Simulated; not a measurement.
# NiO2H2, ωPBEh: a self-consistent calculation at fixed positions

Program: an electronic-structure code (development build), plane waves with its own PAW datasets. The cell is strained, with displaced atoms. It was generated, and needn't be a real material.

## Input

Lengths are in Å, energies in eV and positions fractional. Keys for the starting density, mixing and convergence are left out.

```yaml
crystal:
  lattice:
    - [3.131927, -0.014125, 0.002355]
    - [-1.578196, 2.749304, 0.014565]
    - [0.003468, 0.026776, 4.596946]
  atoms:
    - { symbol: Ni, position: [0.004284, 0.020304, 0.003575], spin: 2.0 }
    - { symbol: O, position: [0.352891, 0.687877, 0.209755] }
    - { symbol: O, position: [0.664978, 0.337896, 0.790873] }
    - { symbol: H, position: [0.302297, 0.636712, 0.463591] }
    - { symbol: H, position: [0.656705, 0.324899, 0.543103] }
kpoints:
  mp_grid: { grid: [4, 4, 2], shift: [0, 0, 0] }
magnetization:
  spin_polarized: true
scf:
  occupations: { method: fermi_dirac, width: 0.0607 }
hamiltonian:
  pseudopotentials: { kind: paw }
  xc: wpbeh
basis:
  ecutwfc: 420
```

## Result

The hybrid ran on the mesh above. Its free energy and density were then corrected to a 7×7×4 mesh, by adding the change that a PBE run showed between the two meshes.

- Free energy: -7004.7624 eV per cell, -1400.9525 eV per atom (its zero depends on the PAW datasets)
- Valence electrons: 32
- k-points at the start of the run: 20
- Spin: collinear
- Total spin moment of the cell: about 2.0 μB

Electrons near each atom are the smooth valence density's integral over a sphere (radii in Å: Ni 1.38, O 0.95, H 0.66). The spheres may overlap, only waves up to 11 Å⁻¹ are summed, and the values aren't ionic charges. The spin moments are the program's own, from other spheres that don't overlap.

| Atom | Electrons | Spin moment, μB |
|---|---|---|
| Ni 1 | 17.71 | 1.71 |
| O 2 | 5.74 | 0.08 |
| O 3 | 5.76 | 0.07 |
| H 4 | 0.67 | 0.00 |
| H 5 | 0.71 | 0.00 |

Long-wave Fourier components of the smooth valence density, as its integral over the cell times exp(-iG·r), in electrons:

| h k l | d, Å | Re | Im |
|---|---|---|---|
| 0 0 1 | 4.597 | 16.9 | -0.32 |
| 0 1 0 | 2.742 | 8.48 | -1.39 |
| 1 -1 0 | 2.730 | 8.27 | 1.18 |
| 1 0 0 | 2.709 | 7.79 | -0.13 |
| 0 1 1 | 2.367 | 17.8 | -2.18 |
| 1 -1 -1 | 2.352 | 4.80 | 1.28 |
| 0 1 -1 | 2.343 | 4.81 | -0.65 |
| 1 -1 1 | 2.343 | 17.6 | 1.03 |
| 1 0 1 | 2.341 | 5.02 | -0.18 |
| 1 0 -1 | 2.327 | 17.0 | -0.25 |
| 0 0 2 | 2.298 | 5.84 | -0.52 |
| 0 1 2 | 1.772 | 12.9 | -2.00 |
| 1 -1 -2 | 1.762 | 9.35 | 1.37 |
| 1 0 2 | 1.759 | 9.84 | -0.70 |

This state isn't known to be the ground state.
